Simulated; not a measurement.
# F6MnRb2Na, r2SCAN: a self-consistent calculation at fixed positions

Program: an electronic-structure code (development build), plane waves with its own PAW datasets. The cell is strained, with displaced atoms. It was generated, and needn't be a real material.

## Input

Lengths are in Å, energies in eV and positions fractional. Keys for the starting density, mixing and convergence are left out.

```yaml
crystal:
  lattice:
    - [-0.042087, 6.088592, -0.015185]
    - [6.032233, -0.042087, -0.113283]
    - [3.078001, 3.034369, -4.490235]
  atoms:
    - { symbol: F, position: [0.2369, 0.227049, 0.541381] }
    - { symbol: F, position: [0.77133, 0.772842, 0.450846] }
    - { symbol: Mn, position: [0.981233, 0.998963, 0.015438] }
    - { symbol: Rb, position: [0.757692, 0.236964, 0.478739] }
    - { symbol: Rb, position: [0.258666, 0.76466, 0.484813] }
    - { symbol: F, position: [0.193444, 0.190231, 0.022242] }
    - { symbol: F, position: [0.232305, 0.781058, 0.997575] }
    - { symbol: F, position: [0.751345, 0.757637, 0.036683] }
    - { symbol: F, position: [0.803349, 0.218301, 0.987258] }
    - { symbol: Na, position: [0.51155, 0.494385, 0.029099] }
kpoints:
  mp_grid: { grid: [4, 4, 4], shift: [0.5, 0.5, 0.5] }
magnetization:
  spin_polarized: false
scf:
  occupations: { method: gaussian, width: 0.0328 }
  lower_state_search: "off"
hamiltonian:
  pseudopotentials: { kind: paw }
  xc: r2scan
basis:
  ecutwfc: 500
```

## Result

- Free energy: -16816.4628 eV per cell, -1681.6463 eV per atom (its zero depends on the PAW datasets)
- Energy extrapolated to zero smearing: -16816.4468 eV per cell
- Valence electrons: 84
- k-points at the start of the run: 32
- Spin: not polarised

Electrons near each atom are the smooth valence density's integral over a sphere (radii in Å: F 0.96, Mn 1.40, Rb 1.40, Na 1.40). The spheres may overlap, only waves up to 11 Å⁻¹ are summed, and the values aren't ionic charges.

| Atom | Electrons |
|---|---|
| F 1 | 6.71 |
| F 2 | 6.73 |
| Mn 3 | 15.96 |
| Rb 4 | 7.46 |
| Rb 5 | 7.45 |
| F 6 | 6.78 |
| F 7 | 6.71 |
| F 8 | 6.75 |
| F 9 | 6.81 |
| Na 10 | 8.30 |

Long-wave Fourier components of the smooth valence density, as the integral over the cell of the density times exp(-iG·r), in electrons:

| h k l | d, Å | Re | Im |
|---|---|---|---|
| 0 1 1 | 5.071 | 11.7 | 0.13 |
| 1 0 1 | 5.028 | 13.2 | 2.01 |
| 1 0 0 | 5.003 | 11.4 | 2.01 |
| 0 1 0 | 4.897 | 13.1 | 0.35 |
| 0 0 1 | 4.424 | 20.4 | -5.98 |
| 1 -1 0 | 4.314 | 21.5 | 2.19 |
| 1 1 1 | 4.254 | 21.6 | -4.52 |
| 1 -1 -1 | 3.125 | 15.6 | 5.66 |
| 1 1 2 | 3.114 | 15.7 | -1.99 |
| 1 -1 1 | 3.054 | 15.3 | -2.44 |
| 2 0 1 | 3.044 | 16.0 | -0.80 |
| 1 1 0 | 3.021 | 15.8 | -3.80 |
| 0 2 1 | 3.014 | 16.3 | -2.42 |
| 0 1 2 | 2.689 | 5.61 | -0.08 |

This state isn't known to be the ground state. Spin polarisation was switched off, and a magnetic state may lie much lower.
